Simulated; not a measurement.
# NiO3Bi, PBE +U: a self-consistent calculation at fixed positions

Program: an electronic-structure code (development build), plane waves with its own PAW datasets. The cell is a known structure type with other elements put in, at an estimated volume. It was generated, and needn't be a real material.

## Input

Lengths are in Å, energies in eV and positions fractional. Keys for the starting density, mixing and convergence are left out.

```yaml
crystal:
  lattice:
    - [3.93533604, 0.0, 0.0]
    - [0.0, 3.93533604, 0.0]
    - [0.0, 0.0, 3.93533604]
  atoms:
    - { symbol: Ni, position: [0.0, 0.0, 0.0], spin: 3.0 }
    - { symbol: O, position: [0.5, 0.0, 0.0] }
    - { symbol: O, position: [0.0, 0.5, 0.0] }
    - { symbol: O, position: [0.0, 0.0, 0.5] }
    - { symbol: Bi, position: [0.5, 0.5, 0.5] }
kpoints:
  mp_grid: { grid: [5, 5, 5], shift: [0.0, 0.0, 0.0] }
magnetization:
  spin_polarized: true
scf:
  occupations: { method: fermi_dirac, width: 0.0573 }
hamiltonian:
  pseudopotentials: { kind: paw }
  xc: pbe
  hubbard:
    projectors: all-electron-ortho-atomic
    sites: [{ species: Ni, l: d, u_eff: 2.73 }]
basis:
  ecutwfc: 420
```

## Result

- Free energy: -19933.8286 eV per cell, -3986.7657 eV per atom (its zero depends on the PAW datasets)
- Energy extrapolated to zero smearing: -19933.8214 eV per cell
- Valence electrons: 51
- k-points at the start of the run: 10
- Spin: collinear
- Total spin moment of the cell: about 1.0 μB

Electrons near each atom are the smooth valence density's integral over a sphere (radii in Å: Ni 1.38, O 0.95, Bi 1.40). The spheres may overlap, only waves up to 11 Å⁻¹ are summed, and the values aren't ionic charges. The spin moments are the program's own, from other spheres that don't overlap.

| Atom | Electrons | Spin moment, μB |
|---|---|---|
| Ni 1 | 18.19 | 1.09 |
| O 2 | 5.58 | -0.04 |
| O 3 | 5.58 | -0.04 |
| O 4 | 5.58 | -0.04 |
| Bi 5 | 12.32 | 0.00 |

Eigenvalues of the Hubbard occupation matrices (spin up; spin down):

- Ni 1 3d: 0.83 0.83 1.00 1.00 1.00; 0.28 0.28 1.00 1.00 1.00

Long-wave Fourier components of the smooth valence density, as the integral over the cell of the density times exp(-iG·r), in electrons:

| h k l | d, Å | Re | Im |
|---|---|---|---|
| 0 0 1 | 3.935 | 10.2 | 0.00 |
| 0 1 0 | 3.935 | 10.2 | 0.00 |
| 1 0 0 | 3.935 | 10.2 | 0.00 |
| 0 1 1 | 2.783 | 15.8 | 0.00 |
| 0 1 -1 | 2.783 | 15.8 | 0.00 |
| 1 0 1 | 2.783 | 15.8 | 0.00 |
| 1 0 -1 | 2.783 | 15.8 | 0.00 |
| 1 1 0 | 2.783 | 15.8 | 0.00 |
| 1 -1 0 | 2.783 | 15.8 | 0.00 |
| 1 1 1 | 2.272 | -4.56 | 0.00 |
| 1 1 -1 | 2.272 | -4.56 | 0.00 |
| 1 -1 1 | 2.272 | -4.56 | 0.00 |
| 1 -1 -1 | 2.272 | -4.56 | 0.00 |
| 0 0 2 | 1.968 | 23.3 | 0.00 |

This state isn't known to be the ground state.
